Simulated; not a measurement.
# K2CaC2O6, LDA: a self-consistent calculation at fixed positions

Program: an electronic-structure code (development build), plane waves with its own PAW datasets. The cell is a slab in vacuum. It was generated, and needn't be a real material.

## Input

Lengths are in Å, energies in eV and positions fractional. Keys for the starting density, mixing and convergence are left out.

```yaml
crystal:
  lattice:
    - [5.392103, 0.0, 0.0]
    - [-2.548624, 6.296903, 0.0]
    - [0.0, 0.0, 19.10510593]
  atoms:
    - { symbol: K, position: [0.493635, 0.492586, 0.54811182] }
    - { symbol: K, position: [0.884486, 0.285696, 0.4426831] }
    - { symbol: Ca, position: [0.203661, 0.900804, 0.49972594] }
    - { symbol: C, position: [0.631185, 0.745292, 0.40500331] }
    - { symbol: C, position: [0.775829, 0.050936, 0.5949967] }
    - { symbol: O, position: [0.417742, 0.728254, 0.43307737] }
    - { symbol: O, position: [0.827983, 0.719629, 0.42126439] }
    - { symbol: O, position: [0.094119, 0.630989, 0.57652508] }
    - { symbol: O, position: [0.991556, 0.087852, 0.56472767] }
    - { symbol: O, position: [0.363745, 0.225936, 0.42226068] }
    - { symbol: O, position: [0.576343, 0.079903, 0.56971979] }
kpoints:
  mp_grid: { grid: [4, 3, 1], shift: [0.5, 0.5, 0.0] }
magnetization:
  spin_polarized: false
scf:
  occupations: { method: fermi_dirac }
hamiltonian:
  pseudopotentials: { kind: paw }
  xc: lda
basis:
  ecutwfc: 420
efield:
  axis: 3
  dipole_correction: true
```

## Result

- Free energy: -8577.7819 eV per cell, -779.7984 eV per atom (its zero depends on the PAW datasets)
- Energy extrapolated to zero smearing: -8577.6123 eV per cell
- Valence electrons: 72
- k-points at the start of the run: 6
- Spin: not polarised

Electrons near each atom are the smooth valence density's integral over a sphere (radii in Å: K 1.40, Ca 1.40, C 1.06, O 0.95). The spheres may overlap, only waves up to 11 Å⁻¹ are summed, and the values aren't ionic charges.

| Atom | Electrons |
|---|---|
| K 1 | 7.83 |
| K 2 | 7.83 |
| Ca 3 | 8.60 |
| C 4 | 5.61 |
| C 5 | 5.24 |
| O 6 | 5.90 |
| O 7 | 5.99 |
| O 8 | 5.37 |
| O 9 | 5.91 |
| O 10 | 5.36 |
| O 11 | 5.87 |

Long-wave Fourier components of the smooth valence density, as its integral over the cell times exp(-iG·r), in electrons:

| h k l | d, Å | Re | Im |
|---|---|---|---|
| 0 0 1 | 19.105 | -65.1 | -0.88 |
| 0 0 2 | 9.553 | 46.5 | 1.29 |
| 0 0 3 | 6.368 | -22.0 | -0.96 |
| 0 1 0 | 6.297 | 5.42 | 3.29 |
| 0 1 1 | 5.980 | -2.58 | -0.21 |
| 0 1 -1 | 5.980 | -7.32 | -5.58 |
| 0 1 2 | 5.257 | -0.06 | -2.49 |
| 0 1 -2 | 5.257 | 7.62 | 6.33 |
| 1 0 0 | 4.998 | -1.67 | -0.58 |
| 1 -1 0 | 4.914 | -0.09 | 0.51 |
| 1 0 1 | 4.835 | 2.04 | 3.77 |
| 1 0 -1 | 4.835 | 0.74 | -0.87 |
| 0 0 4 | 4.776 | -1.48 | -0.04 |
| 1 -1 1 | 4.759 | -1.00 | -3.33 |

This state isn't known to be the ground state.
